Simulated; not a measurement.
# P4K4Pd2, a composed functional: a self-consistent calculation at fixed positions

Program: an electronic-structure code (development build), plane waves with its own PAW datasets. The cell is disordered. It was generated, and needn't be a real material.

## Input

Lengths are in Å, energies in eV and positions fractional. Keys for the starting density, mixing and convergence are left out.

```yaml
crystal:
  lattice:
    - [6.660344, 0.413632, 0.989605]
    - [1.280861, 6.321762, -0.966825]
    - [0.364027, 0.271587, 6.797221]
  atoms:
    - { symbol: P, position: [0.750166, 0.675581, 0.88154] }
    - { symbol: P, position: [0.516949, 0.279188, 0.510863] }
    - { symbol: P, position: [0.456485, 0.425763, 0.867774] }
    - { symbol: P, position: [0.199348, 0.587404, 0.249354] }
    - { symbol: K, position: [0.858327, 0.066794, 0.729254] }
    - { symbol: K, position: [0.843527, 0.393866, 0.197051] }
    - { symbol: Pd, position: [0.870181, 0.904293, 0.262248] }
    - { symbol: Pd, position: [0.124295, 0.421395, 0.714809] }
    - { symbol: K, position: [0.426478, 0.836606, 0.481825] }
    - { symbol: K, position: [0.308276, 0.962324, 0.015596] }
kpoints:
  mp_grid: { grid: [3, 3, 3], shift: [0.0, 0.5, 0.0] }
magnetization:
  spin_polarized: false
scf:
  occupations: { method: cold, width: 0.1733 }
  lower_state_search: "off"
hamiltonian:
  pseudopotentials: { kind: paw }
  xc: { exchange: { pbe: 0.72, rpbe: 0.28 }, correlation: lyp }
basis:
  ecutwfc: 420
```

## Result

- Free energy: -23135.3309 eV per cell, -2313.5331 eV per atom (its zero depends on the PAW datasets)
- Energy extrapolated to zero smearing: -23135.3374 eV per cell
- Valence electrons: 92
- k-points at the start of the run: 14
- Spin: not polarised

Electrons near each atom are the smooth valence density's integral over a sphere (radii in Å: P 1.39, K 1.40, Pd 1.40). The spheres may overlap, only waves up to 11 Å⁻¹ are summed, and the values aren't ionic charges.

| Atom | Electrons |
|---|---|
| P 1 | 4.16 |
| P 2 | 4.25 |
| P 3 | 4.18 |
| P 4 | 4.11 |
| K 5 | 7.89 |
| K 6 | 7.90 |
| Pd 7 | 17.08 |
| Pd 8 | 17.08 |
| K 9 | 7.87 |
| K 10 | 7.86 |

Long-wave Fourier components of the smooth valence density, as its integral over the cell times exp(-iG·r), in electrons:

| h k l | d, Å | Re | Im |
|---|---|---|---|
| 0 0 1 | 6.594 | -1.63 | 0.27 |
| 1 0 0 | 6.384 | 15.6 | 1.85 |
| 0 1 0 | 6.271 | 1.64 | 1.96 |
| 1 0 1 | 5.233 | 18.2 | -1.23 |
| 1 1 0 | 5.193 | -5.95 | 9.63 |
| 0 1 -1 | 4.936 | -16.5 | 16.0 |
| 0 1 1 | 4.233 | 15.4 | -14.8 |
| 1 1 1 | 4.209 | 2.62 | -18.2 |
| 1 0 -1 | 4.133 | -12.8 | 2.41 |
| 1 -1 0 | 3.989 | -0.17 | 15.8 |
| 1 1 -1 | 3.962 | -1.41 | 4.29 |
| 1 -1 1 | 3.850 | -11.8 | -14.9 |
| 0 0 2 | 3.297 | -22.6 | -4.06 |
| 1 0 2 | 3.253 | -34.5 | -21.1 |

This state isn't known to be the ground state.
